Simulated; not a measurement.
# Au2Br6Cs2, PBE: a self-consistent calculation at fixed positions

Program: an electronic-structure code (development build), plane waves with its own PAW datasets. The cell is strained, with displaced atoms. It was generated, and needn't be a real material.

## Input

Lengths are in Å, energies in eV and positions fractional. Keys for the starting density, mixing and convergence are left out.

```yaml
crystal:
  lattice:
    - [0.066705, 7.801837, -0.006138]
    - [7.62102, 0.066705, 0.114466]
    - [3.760454, 3.938744, -5.509302]
  atoms:
    - { symbol: Au, position: [0.99669, 0.016508, 0.991893] }
    - { symbol: Au, position: [0.503259, 0.499204, 0.99704] }
    - { symbol: Br, position: [0.232268, 0.233883, 0.991049] }
    - { symbol: Br, position: [0.226291, 0.792056, 0.995208] }
    - { symbol: Br, position: [0.785511, 0.774183, 0.98752] }
    - { symbol: Br, position: [0.786635, 0.233188, 0.997658] }
    - { symbol: Br, position: [0.718717, 0.702984, 0.579062] }
    - { symbol: Br, position: [0.295081, 0.294958, 0.41166] }
    - { symbol: Cs, position: [0.74777, 0.244077, 0.52266] }
    - { symbol: Cs, position: [0.243657, 0.738128, 0.510799] }
kpoints:
  mp_grid: { grid: [3, 3, 3], shift: [0.5, 0.0, 0.5] }
magnetization:
  spin_polarized: false
scf:
  occupations: { method: fermi_dirac }
  lower_state_search: "off"
hamiltonian:
  pseudopotentials: { kind: paw }
  xc: pbe
basis:
  ecutwfc: 420
```

## Result

- Free energy: -54347.7105 eV per cell, -5434.7711 eV per atom (its zero depends on the PAW datasets)
- Energy extrapolated to zero smearing: -54347.7078 eV per cell
- Valence electrons: 98
- k-points at the start of the run: 14
- Spin: not polarised

Electrons near each atom are the smooth valence density's integral over a sphere (radii in Å: Au 1.40, Br 1.40, Cs 1.40). The spheres may overlap, only waves up to 11 Å⁻¹ are summed, and the values aren't ionic charges.

| Atom | Electrons |
|---|---|
| Au 1 | 18.00 |
| Au 2 | 18.00 |
| Br 3 | 6.09 |
| Br 4 | 6.11 |
| Br 5 | 6.08 |
| Br 6 | 6.23 |
| Br 7 | 6.22 |
| Br 8 | 6.24 |
| Cs 9 | 6.68 |
| Cs 10 | 6.68 |

Long-wave Fourier components of the smooth valence density, as its integral over the cell times exp(-iG·r), in electrons:

| h k l | d, Å | Re | Im |
|---|---|---|---|
| 1 0 1 | 6.393 | 0.02 | 1.30 |
| 1 0 0 | 6.381 | 1.47 | 0.61 |
| 0 1 0 | 6.375 | -0.13 | -2.04 |
| 0 1 1 | 6.199 | 1.30 | -1.44 |
| 0 0 1 | 5.562 | 32.3 | 3.14 |
| 1 1 1 | 5.498 | 31.2 | -1.18 |
| 1 -1 0 | 5.404 | 31.2 | 0.69 |
| 1 1 0 | 3.950 | 30.2 | -0.69 |
| 1 -1 1 | 3.920 | 30.4 | 1.11 |
| 2 0 1 | 3.901 | 29.7 | 0.84 |
| 1 1 2 | 3.871 | 29.7 | -1.75 |
| 1 -1 -1 | 3.832 | 29.6 | 0.76 |
| 0 2 1 | 3.809 | 28.9 | -0.45 |
| 0 1 -1 | 3.374 | 6.98 | -2.15 |

This state isn't known to be the ground state.
